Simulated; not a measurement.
# Si4Pt3Eu2, PBE: a self-consistent calculation at fixed positions

Program: an electronic-structure code (development build), plane waves with its own PAW datasets. The cell is a crystal's, with a point defect. It was generated, and needn't be a real material.

## Input

Lengths are in Å, energies in eV and positions fractional. Keys for the starting density, mixing and convergence are left out.

```yaml
crystal:
  lattice:
    - [-0.06864, 4.997258, 3.305258]
    - [-0.045999, -5.008675, 3.322995]
    - [5.916997, -0.007222, -3.415842]
  atoms:
    - { symbol: Si, position: [0.702217, 0.797943, 0.25919] }
    - { symbol: Si, position: [0.055825, 0.445508, 0.248091] }
    - { symbol: Si, position: [0.305147, 0.200351, 0.757694] }
    - { symbol: Si, position: [0.926619, 0.552119, 0.74419] }
    - { symbol: Pt, position: [0.744137, 0.514946, 0.991079] }
    - { symbol: Pt, position: [0.006257, 0.759448, 0.508265] }
    - { symbol: Pt, position: [0.255532, 0.500702, 0.021291] }
    - { symbol: Eu, position: [0.368773, 0.123413, 0.248878] }
    - { symbol: Eu, position: [0.615633, 0.875167, 0.742007] }
kpoints:
  mp_grid: { grid: [4, 4, 3], shift: [0.0, 0.0, 0.5] }
magnetization:
  spin_polarized: false
scf:
  occupations: { method: fermi_dirac, width: 0.0109 }
  lower_state_search: "off"
hamiltonian:
  pseudopotentials: { kind: paw }
  xc: pbe
basis:
  ecutwfc: 420
```

## Result

- Free energy: -57636.3552 eV per cell, -6404.0395 eV per atom (its zero depends on the PAW datasets)
- Energy extrapolated to zero smearing: -57636.3419 eV per cell
- Valence electrons: 104
- k-points at the start of the run: 26
- Spin: not polarised

Electrons near each atom are the smooth valence density's integral over a sphere (radii in Å: Si 1.40, Pt 1.40, Eu 1.40). The spheres may overlap, only waves up to 11 Å⁻¹ are summed, and the values aren't ionic charges.

| Atom | Electrons |
|---|---|
| Si 1 | 3.97 |
| Si 2 | 3.73 |
| Si 3 | 3.87 |
| Si 4 | 3.63 |
| Pt 5 | 17.45 |
| Pt 6 | 17.42 |
| Pt 7 | 17.40 |
| Eu 8 | 14.66 |
| Eu 9 | 14.67 |

Long-wave Fourier components of the smooth valence density, as its integral over the cell times exp(-iG·r), in electrons:

| h k l | d, Å | Re | Im |
|---|---|---|---|
| 0 0 1 | 5.857 | 14.8 | -0.43 |
| 0 1 -1 | 5.055 | -14.3 | -15.4 |
| 1 0 -1 | 5.051 | 3.09 | 0.17 |
| 1 -1 0 | 5.003 | 2.64 | -15.0 |
| 0 1 0 | 4.953 | -13.0 | 16.3 |
| 1 0 0 | 4.930 | -2.12 | -1.21 |
| 1 -1 -1 | 3.813 | 17.1 | 13.2 |
| 1 -1 1 | 3.796 | -13.3 | 11.4 |
| 1 1 -1 | 3.313 | -2.77 | -11.7 |
| 1 0 -2 | 3.235 | 27.7 | 1.03 |
| 0 1 -2 | 3.231 | -36.5 | 11.6 |
| 0 1 1 | 3.151 | -36.7 | -9.89 |
| 1 0 1 | 3.141 | -26.7 | -0.14 |
| 0 0 2 | 2.929 | 8.56 | -3.73 |

This state isn't known to be the ground state.
